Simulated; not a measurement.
# Ge4Zn4F6, a composed functional: a self-consistent calculation at fixed positions

Program: an electronic-structure code (development build), plane waves with its own PAW datasets. The cell is a known structure type with other elements put in, then strained and with its atoms displaced. It was generated, and needn't be a real material.

## Input

Lengths are in Å, energies in eV and positions fractional. Keys for the starting density, mixing and convergence are left out.

```yaml
crystal:
  lattice:
    - [0.041286, 3.656125, -0.053199]
    - [6.993265, -1.749786, -0.0442]
    - [-0.789312, 1.938016, -8.151899]
  atoms:
    - { symbol: Ge, position: [0.260575, 0.86153, 0.333958] }
    - { symbol: Ge, position: [0.712555, 0.124974, 0.668872] }
    - { symbol: Ge, position: [0.37857, 0.74147, 0.953602] }
    - { symbol: Ge, position: [0.594511, 0.272209, 0.041546] }
    - { symbol: Zn, position: [0.037277, 0.762138, 0.682747] }
    - { symbol: Zn, position: [0.947962, 0.241101, 0.307562] }
    - { symbol: Zn, position: [0.385488, 0.468455, 0.65687] }
    - { symbol: Zn, position: [0.592225, 0.525298, 0.355562] }
    - { symbol: F, position: [0.076553, 0.023007, 0.880226] }
    - { symbol: F, position: [0.935467, 0.987052, 0.11807] }
    - { symbol: F, position: [0.161155, 0.503409, 0.191783] }
    - { symbol: F, position: [0.842879, 0.497502, 0.786526] }
    - { symbol: F, position: [0.37003, 0.22427, 0.454252] }
    - { symbol: F, position: [0.630645, 0.756643, 0.548387] }
kpoints:
  mp_grid: { grid: [5, 3, 3], shift: [0.0, 0.0, 0.0] }
magnetization:
  spin_polarized: false
scf:
  occupations: { method: fermi_dirac }
  lower_state_search: "off"
hamiltonian:
  pseudopotentials: { kind: paw }
  xc: { exchange: { pbe: 0.29, slater: 0.71 }, correlation: pbesol }
basis:
  ecutwfc: 420
```

## Result

- Free energy: -34622.2072 eV per cell, -2473.0148 eV per atom (its zero depends on the PAW datasets)
- Energy extrapolated to zero smearing: -34622.1063 eV per cell
- Valence electrons: 146
- k-points at the start of the run: 23
- Spin: not polarised

Electrons near each atom are the smooth valence density's integral over a sphere (radii in Å: Ge 1.40, Zn 1.40, F 0.96). The spheres may overlap, only waves up to 11 Å⁻¹ are summed, and the values aren't ionic charges.

| Atom | Electrons |
|---|---|
| Ge 1 | 12.43 |
| Ge 2 | 12.43 |
| Ge 3 | 12.37 |
| Ge 4 | 12.36 |
| Zn 5 | 11.26 |
| Zn 6 | 11.18 |
| Zn 7 | 11.28 |
| Zn 8 | 11.22 |
| F 9 | 6.58 |
| F 10 | 6.58 |
| F 11 | 6.63 |
| F 12 | 6.66 |
| F 13 | 6.64 |
| F 14 | 6.67 |

Long-wave Fourier components of the smooth valence density, as its integral over the cell times exp(-iG·r), in electrons:

| h k l | d, Å | Re | Im |
|---|---|---|---|
| 0 0 1 | 8.130 | -8.54 | 1.16 |
| 0 1 0 | 6.985 | -4.04 | 0.10 |
| 0 1 -1 | 5.550 | 15.6 | -1.57 |
| 0 1 1 | 5.078 | -4.15 | -0.92 |
| 0 0 2 | 4.065 | -11.2 | -1.10 |
| 0 1 -2 | 3.659 | 13.9 | -0.17 |
| 0 2 0 | 3.492 | -11.3 | 0.53 |
| 1 0 1 | 3.479 | -3.94 | -2.81 |
| 1 0 0 | 3.471 | -7.26 | -2.30 |
| 1 -1 1 | 3.471 | -7.16 | 0.21 |
| 1 -1 0 | 3.399 | -3.88 | -2.02 |
| 0 1 2 | 3.384 | 0.95 | 1.61 |
| 0 2 -1 | 3.318 | -11.3 | 0.38 |
| 0 2 1 | 3.109 | 12.4 | 3.26 |

This state isn't known to be the ground state.
